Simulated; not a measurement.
# Ce2CoO4, a composed functional: a self-consistent calculation at fixed positions

Program: an electronic-structure code (development build), plane waves with its own PAW datasets. The cell is a known structure type with other elements put in, at an estimated volume. It was generated, and needn't be a real material.

## Input

Lengths are in Å, energies in eV and positions fractional. Keys for the starting density, mixing and convergence are left out.

```yaml
crystal:
  lattice:
    - [0.0, 3.89058059, 0.0]
    - [3.89058059, 0.0, 0.0]
    - [1.9452903, 1.9452903, -6.16496515]
  atoms:
    - { symbol: Ce, position: [0.3612, 0.3612, 0.2776] }
    - { symbol: Ce, position: [0.6388, 0.6388, 0.7224] }
    - { symbol: Co, position: [0.0, 0.0, 0.0] }
    - { symbol: O, position: [0.5, 0.0, 0.0] }
    - { symbol: O, position: [0.0, 0.5, 0.0] }
    - { symbol: O, position: [0.185, 0.185, 0.63] }
    - { symbol: O, position: [0.815, 0.815, 0.37] }
kpoints:
  mp_grid: { grid: [5, 5, 3], shift: [0.0, 0.0, 0.0] }
magnetization:
  spin_polarized: false
scf:
  occupations: { method: gaussian, width: 0.0772 }
  lower_state_search: "off"
hamiltonian:
  pseudopotentials: { kind: paw }
  xc: { exchange: { slater: 0.82, rpw86: 0.18 }, correlation: lyp }
basis:
  ecutwfc: 420
```

## Result

- Free energy: -20034.3838 eV per cell, -2862.0548 eV per atom (its zero depends on the PAW datasets)
- Energy extrapolated to zero smearing: -20034.3593 eV per cell
- Valence electrons: 65
- k-points at the start of the run: 24
- Spin: not polarised

Electrons near each atom are the smooth valence density's integral over a sphere (radii in Å: Ce 1.40, Co 1.39, O 0.95). The spheres may overlap, only waves up to 11 Å⁻¹ are summed, and the values aren't ionic charges.

| Atom | Electrons |
|---|---|
| Ce 1 | 9.36 |
| Ce 2 | 9.36 |
| Co 3 | 17.33 |
| O 4 | 5.67 |
| O 5 | 5.67 |
| O 6 | 5.57 |
| O 7 | 5.57 |

Long-wave Fourier components of the smooth valence density, as its integral over the cell times exp(-iG·r), in electrons:

| h k l | d, Å | Re | Im |
|---|---|---|---|
| 0 0 1 | 6.165 | 16.0 | 0.00 |
| 0 1 0 | 3.710 | 9.75 | 0.00 |
| 0 1 1 | 3.710 | 9.75 | 0.00 |
| 1 0 0 | 3.710 | 9.75 | 0.00 |
| 1 0 1 | 3.710 | 9.75 | 0.00 |
| 0 0 2 | 3.083 | 12.3 | 0.00 |
| 0 1 2 | 2.825 | 11.2 | 0.00 |
| 0 1 -1 | 2.825 | 11.2 | 0.00 |
| 1 0 2 | 2.825 | 11.2 | 0.00 |
| 1 0 -1 | 2.825 | 11.2 | 0.00 |
| 1 1 1 | 2.751 | 19.9 | 0.00 |
| 1 -1 0 | 2.751 | 19.9 | 0.00 |
| 1 1 0 | 2.512 | -2.90 | 0.00 |
| 1 1 2 | 2.512 | -2.90 | 0.00 |

This state isn't known to be the ground state.
